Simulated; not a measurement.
# BaVO3, B3LYP5: a self-consistent calculation at fixed positions

Program: an electronic-structure code (development build), plane waves with its own PAW datasets. The cell is a known structure type with other elements put in, at an estimated volume. It was generated, and needn't be a real material.

## Input

Lengths are in Å, energies in eV and positions fractional. Keys for the starting density, mixing and convergence are left out.

```yaml
crystal:
  lattice:
    - [3.94234081, 0.0, 0.0]
    - [0.0, 3.94234081, 0.0]
    - [0.0, 0.0, 3.96027944]
  atoms:
    - { symbol: Ba, position: [0.0, 0.0, 0.0] }
    - { symbol: V, position: [0.5, 0.5, 0.49], spin: 2.0 }
    - { symbol: O, position: [0.5, 0.5, 0.019] }
    - { symbol: O, position: [0.5, 0.0, 0.517] }
    - { symbol: O, position: [0.0, 0.5, 0.517] }
kpoints:
  mp_grid: { grid: [5, 5, 5], shift: [0, 0, 0] }
magnetization:
  spin_polarized: true
scf:
  occupations: { method: fermi_dirac }
hamiltonian:
  pseudopotentials: { kind: paw }
  xc: b3lyp5
basis:
  ecutwfc: 420
```

## Result

- Free energy: -10586.2599 eV per cell, -2117.2520 eV per atom (its zero depends on the PAW datasets)
- Energy extrapolated to zero smearing: -10586.2596 eV per cell
- Valence electrons: 41
- k-points at the start of the run: 18
- Spin: collinear
- Total spin moment of the cell: about 1.0 μB

Electrons near each atom are the smooth valence density's integral over a sphere (radii in Å: Ba 1.40, V 1.40, O 0.95). The spheres may overlap, only waves up to 11 Å⁻¹ are summed, and the values aren't ionic charges. The spin moments are the program's own, from other spheres that don't overlap.

| Atom | Electrons | Spin moment, μB |
|---|---|---|
| Ba 1 | 7.46 | 0.00 |
| V 2 | 12.98 | 0.78 |
| O 3 | 5.76 | -0.02 |
| O 4 | 5.76 | 0.01 |
| O 5 | 5.76 | 0.01 |

Long-wave Fourier components of the smooth valence density, as the integral over the cell of the density times exp(-iG·r), in electrons:

| h k l | d, Å | Re | Im |
|---|---|---|---|
| 0 0 1 | 3.960 | -9.53 | -0.13 |
| 0 1 0 | 3.942 | -9.50 | 0.00 |
| 1 0 0 | 3.942 | -9.50 | 0.00 |
| 0 1 1 | 2.794 | 6.33 | 1.03 |
| 0 1 -1 | 2.794 | 6.45 | -1.03 |
| 1 0 1 | 2.794 | 6.33 | 1.03 |
| 1 0 -1 | 2.794 | 6.45 | -1.03 |
| 1 1 0 | 2.788 | 6.29 | 0.00 |
| 1 -1 0 | 2.788 | 6.36 | 0.00 |
| 1 1 1 | 2.280 | 6.07 | -1.63 |
| 1 1 -1 | 2.280 | 5.97 | 1.64 |
| 1 -1 1 | 2.280 | 5.98 | -1.63 |
| 1 -1 -1 | 2.280 | 5.98 | 1.63 |
| 0 0 2 | 1.980 | 15.3 | -1.32 |

This state isn't known to be the ground state. A hybrid can settle in a wrong state on a partly filled d or f shell, so these values are doubtful.
